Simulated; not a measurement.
# CdH4, BLYP: a self-consistent calculation at fixed positions

Program: an electronic-structure code (development build), plane waves with its own PAW datasets. The system is an isolated atom, molecule or cluster in a periodic box.

## Input

Lengths are in Å, energies in eV and positions fractional. Keys for the starting density, mixing and convergence are left out.

```yaml
crystal:
  lattice:
    - [10.018077, 0.0, 0.0]
    - [0.0, 10.018077, 0.0]
    - [0.0, 0.0, 10.018077]
  atoms:
    - { symbol: Cd, position: [0.5, 0.5, 0.5] }
    - { symbol: H, position: [0.596510741, 0.596510741, 0.596510741] }
    - { symbol: H, position: [0.596510741, 0.403489259, 0.403489259] }
    - { symbol: H, position: [0.403489259, 0.596510741, 0.403489259] }
    - { symbol: H, position: [0.403489259, 0.403489259, 0.596510741] }
  symmetry: { detect: false, time_reversal: true }
kpoints:
  mp_grid: { grid: [1, 1, 1], shift: [0.0, 0.0, 0.0] }
magnetization:
  spin_polarized: false
scf:
  occupations: { method: fermi_dirac, width: 0.0288 }
  lower_state_search: "off"
hamiltonian:
  pseudopotentials: { kind: paw }
  xc: blyp
basis:
  ecutwfc: 420
```

## Result

- Free energy: -8326.7669 eV per cell, -1665.3534 eV per atom (its zero depends on the PAW datasets)
- Energy extrapolated to zero smearing: -8326.7119 eV per cell
- Valence electrons: 24
- k-points at the start of the run: 1
- Spin: not polarised

Electrons near each atom are the smooth valence density's integral over a sphere (radii in Å: Cd 1.40, H 0.66). The spheres may overlap, only waves up to 11 Å⁻¹ are summed, and the values aren't ionic charges.

| Atom | Electrons |
|---|---|
| Cd 1 | 19.12 |
| H 2 | 0.61 |
| H 3 | 0.61 |
| H 4 | 0.61 |
| H 5 | 0.61 |

Long-wave Fourier components of the smooth valence density, as its integral over the cell times exp(-iG·r), in electrons:

| h k l | d, Å | Re | Im |
|---|---|---|---|
| 0 0 1 | 10.018 | -22.3 | 0.00 |
| 0 1 0 | 10.018 | -22.3 | 0.00 |
| 1 0 0 | 10.018 | -22.3 | 0.00 |
| 0 1 1 | 7.084 | 20.8 | 0.00 |
| 0 1 -1 | 7.084 | 20.8 | 0.00 |
| 1 0 1 | 7.084 | 20.8 | 0.00 |
| 1 0 -1 | 7.084 | 20.8 | 0.00 |
| 1 1 0 | 7.084 | 20.8 | 0.00 |
| 1 -1 0 | 7.084 | 20.8 | 0.00 |
| 1 1 1 | 5.784 | -19.6 | -0.69 |
| 1 1 -1 | 5.784 | -19.6 | 0.69 |
| 1 -1 1 | 5.784 | -19.6 | 0.69 |
| 1 -1 -1 | 5.784 | -19.6 | -0.69 |
| 0 0 2 | 5.009 | 18.1 | 0.00 |

This state isn't known to be the ground state.
